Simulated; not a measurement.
# Cr2S4, PBE: a self-consistent calculation at fixed positions

Program: an electronic-structure code (development build), plane waves with its own PAW datasets. The cell is a crystal's, with a point defect. It was generated, and needn't be a real material.

## Input

Lengths are in Å, energies in eV and positions fractional. Keys for the starting density, mixing and convergence are left out.

```yaml
crystal:
  lattice:
    - [0.006151, 3.528202, 0.024055]
    - [2.962907, -1.719772, 5.725201]
    - [6.113704, 0.010684, 0.01513]
  atoms:
    - { symbol: Cr, position: [0.220113, 0.495476, 0.771244], spin: 3, spin_axis: [1.0, 0.0, 0.0] }
    - { symbol: Cr, position: [0.745165, 0.54037, 0.201887], spin: 3, spin_axis: [-0.5, 0.86602, 0.0] }
    - { symbol: S, position: [0.903292, 0.763182, 0.466748] }
    - { symbol: S, position: [0.168093, 0.267667, 0.504084] }
    - { symbol: S, position: [0.365835, 0.764412, 0.954466] }
    - { symbol: S, position: [0.62081, 0.225605, 0.105804] }
kpoints:
  mp_grid: { grid: [5, 3, 4], shift: [0.0, 0.0, 0.0] }
magnetization:
  noncollinear: true
  spin_orbit: false
scf:
  occupations: { method: fermi_dirac, width: 0.1076 }
hamiltonian:
  pseudopotentials: { kind: paw }
  xc: pbe
basis:
  ecutwfc: 420
```

## Result

- Free energy: -10365.5355 eV per cell, -1727.5892 eV per atom (its zero depends on the PAW datasets)
- Energy extrapolated to zero smearing: -10365.4660 eV per cell
- Valence electrons: 52
- k-points at the start of the run: 31
- Spin: spinor wavefunctions
- Total spin moment of the cell: about (2.5, 3.3, 0.0) μB

Electrons near each atom are the smooth valence density's integral over a sphere (radii in Å: Cr 1.40, S 1.32). The spheres may overlap, only waves up to 11 Å⁻¹ are summed, and the values aren't ionic charges. The spin moments are the program's own, under a smooth weight round each atom that overlaps its neighbours', so an atom can show some of a neighbour's spin and they needn't add up to the total.

| Atom | Electrons | Spin moment (x, y, z), μB |
|---|---|---|
| Cr 1 | 12.96 | 1.56, 2.05, 0.00 |
| Cr 2 | 13.31 | 1.34, 1.76, 0.00 |
| S 3 | 5.11 | -0.15, -0.20, 0.00 |
| S 4 | 5.10 | -0.15, -0.20, 0.00 |
| S 5 | 5.30 | -0.06, -0.09, 0.00 |
| S 6 | 5.14 | -0.14, -0.18, 0.00 |

Long-wave Fourier components of the smooth valence density, as the integral over the cell of the density times exp(-iG·r), in electrons:

| h k l | d, Å | Re | Im |
|---|---|---|---|
| 0 1 0 | 5.729 | -23.0 | 2.77 |
| 0 0 1 | 5.424 | 4.07 | -1.96 |
| 0 1 1 | 5.364 | -3.78 | 0.58 |
| 1 0 0 | 3.385 | 1.32 | -0.95 |
| 1 -1 0 | 3.359 | 0.75 | -0.33 |
| 0 1 -1 | 3.259 | -4.11 | 2.12 |
| 0 2 1 | 3.220 | -1.09 | 0.28 |
| 1 0 1 | 3.061 | 13.7 | 4.25 |
| 0 1 2 | 3.057 | 12.9 | 2.27 |
| 1 -1 -1 | 3.051 | 12.8 | 2.87 |
| 0 2 0 | 2.865 | 7.69 | -3.28 |
| 1 0 -1 | 2.714 | -23.5 | -0.36 |
| 0 0 2 | 2.712 | -9.07 | -2.87 |
| 1 1 1 | 2.705 | -9.98 | -2.72 |

This state isn't known to be the ground state.
